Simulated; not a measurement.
# Sb2Te2Se, PBE: a self-consistent calculation at fixed positions

Program: an electronic-structure code (development build), plane waves with its own PAW datasets. The cell matches entry 9007591 of the Crystallography Open Database, at 1.005 times its volume per atom.

## Input

Lengths are in Å, energies in eV and positions fractional. Keys for the starting density, mixing and convergence are left out.

```yaml
crystal:
  lattice:
    - [2.097773, 3.633446, 0.0]
    - [-2.097773, 3.633446, 0.0]
    - [0.0, -2.422297, 9.996982]
  atoms:
    - { symbol: Sb, position: [0.3942, 0.3942, 0.1826] }
    - { symbol: Sb, position: [0.6058, 0.6058, 0.8174] }
    - { symbol: Te, position: [0.7854, 0.7854, 0.3562] }
    - { symbol: Te, position: [0.2146, 0.2146, 0.6438] }
    - { symbol: Se, position: [0.0, 0.0, 0.0] }
kpoints:
  mp_grid: { grid: [5, 5, 2], shift: [0.0, 0.0, 0.0] }
magnetization:
  spin_polarized: false
scf:
  occupations: { method: fermi_dirac }
  lower_state_search: "off"
hamiltonian:
  pseudopotentials: { kind: paw }
  xc: pbe
basis:
  ecutwfc: 420
```

## Result

- Free energy: -32398.8731 eV per cell, -6479.7746 eV per atom (its zero depends on the PAW datasets)
- Energy extrapolated to zero smearing: -32398.8672 eV per cell
- Valence electrons: 78
- k-points at the start of the run: 18
- Spin: not polarised

Electrons near each atom are the smooth valence density's integral over a sphere (radii in Å: Sb 1.40, Te 1.40, Se 1.40). The spheres may overlap, only waves up to 11 Å⁻¹ are summed, and the values aren't ionic charges.

| Atom | Electrons |
|---|---|
| Sb 1 | 12.91 |
| Sb 2 | 12.91 |
| Te 3 | 14.06 |
| Te 4 | 14.06 |
| Se 5 | 14.93 |

Long-wave Fourier components of the smooth valence density, as its integral over the cell times exp(-iG·r), in electrons:

| h k l | d, Å | Re | Im |
|---|---|---|---|
| 0 0 1 | 9.997 | 8.27 | 0.00 |
| 0 0 2 | 4.998 | -8.08 | 0.00 |
| 0 1 0 | 3.607 | 0.98 | 0.00 |
| 1 1 -1 | 3.607 | 0.98 | 0.00 |
| 1 0 0 | 3.607 | 0.98 | 0.00 |
| 0 1 -1 | 3.531 | -2.53 | 0.00 |
| 1 1 0 | 3.531 | -2.53 | 0.00 |
| 1 0 -1 | 3.531 | -2.53 | 0.00 |
| 0 0 3 | 3.332 | 12.0 | 0.00 |
| 0 1 1 | 3.270 | 7.49 | 0.00 |
| 1 1 -2 | 3.270 | 7.49 | 0.00 |
| 1 0 1 | 3.270 | 7.49 | 0.00 |
| 0 1 -2 | 3.108 | 46.2 | 0.00 |
| 1 1 1 | 3.108 | 46.2 | 0.00 |

This state isn't known to be the ground state.
